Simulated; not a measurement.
# SnIn2Cl6, r2SCAN with spin-orbit coupling: a self-consistent calculation at fixed positions

Program: an electronic-structure code (development build), plane waves with its own PAW datasets. The cell is a known structure type with other elements put in, then strained and with its atoms displaced. It was generated, and needn't be a real material.

## Input

Lengths are in Å, energies in eV and positions fractional. Keys for the starting density, mixing and convergence are left out.

```yaml
crystal:
  lattice:
    - [-0.208549, 4.859247, 4.623481]
    - [4.829248, -0.164285, 4.579217]
    - [4.849583, 4.835319, -0.184621]
  atoms:
    - { symbol: Sn, position: [0.001277, 0.992758, 0.996142] }
    - { symbol: In, position: [0.251968, 0.254676, 0.258231] }
    - { symbol: In, position: [0.761251, 0.743192, 0.74786] }
    - { symbol: Cl, position: [0.755212, 0.228473, 0.250049] }
    - { symbol: Cl, position: [0.240011, 0.745277, 0.249612] }
    - { symbol: Cl, position: [0.24313, 0.764717, 0.761387] }
    - { symbol: Cl, position: [0.75898, 0.256942, 0.755594] }
    - { symbol: Cl, position: [0.23346, 0.233943, 0.770436] }
    - { symbol: Cl, position: [0.753247, 0.765503, 0.237064] }
kpoints:
  mp_grid: { grid: [3, 3, 3], shift: [0.5, 0.0, 0.0] }
magnetization:
  noncollinear: true
  spin_orbit: true
scf:
  occupations: { method: fermi_dirac }
hamiltonian:
  pseudopotentials: { kind: paw_fr }
  xc: r2scan
basis:
  ecutwfc: 500
```

## Result

- Free energy: -23740.8170 eV per cell, -2637.8686 eV per atom (its zero depends on the PAW datasets)
- Energy extrapolated to zero smearing: -23740.8170 eV per cell
- Valence electrons: 82
- k-points at the start of the run: 14
- Spin: spinor wavefunctions, with every site's spin moment under 0.01 μB

Electrons near each atom are the smooth valence density's integral over a sphere (radii in Å: Sn 1.40, In 1.40, Cl 1.28). The spheres may overlap, only waves up to 11 Å⁻¹ are summed, and the values aren't ionic charges.

| Atom | Electrons |
|---|---|
| Sn 1 | 12.70 |
| In 2 | 11.19 |
| In 3 | 11.19 |
| Cl 4 | 6.27 |
| Cl 5 | 6.26 |
| Cl 6 | 6.31 |
| Cl 7 | 6.27 |
| Cl 8 | 6.35 |
| Cl 9 | 6.34 |

Long-wave Fourier components of the smooth valence density, as its integral over the cell times exp(-iG·r), in electrons:

| h k l | d, Å | Re | Im |
|---|---|---|---|
| 1 0 0 | 5.703 | 14.0 | -0.06 |
| 0 0 1 | 5.676 | 12.6 | 0.20 |
| 0 1 0 | 5.633 | 12.7 | 0.51 |
| 1 1 1 | 5.388 | 15.3 | 0.58 |
| 0 1 1 | 4.937 | 1.52 | 0.69 |
| 1 0 1 | 4.925 | 1.41 | 1.41 |
| 1 1 0 | 4.688 | 1.41 | 0.87 |
| 1 -1 0 | 3.557 | 17.5 | -0.92 |
| 1 0 -1 | 3.485 | 17.5 | -1.39 |
| 0 1 -1 | 3.449 | 17.4 | 0.81 |
| 1 1 2 | 3.420 | 17.3 | 0.21 |
| 2 1 1 | 3.345 | 17.1 | -1.47 |
| 1 2 1 | 3.320 | 17.1 | -0.30 |
| 1 -1 -1 | 3.027 | 5.79 | -0.58 |

This state isn't known to be the ground state.
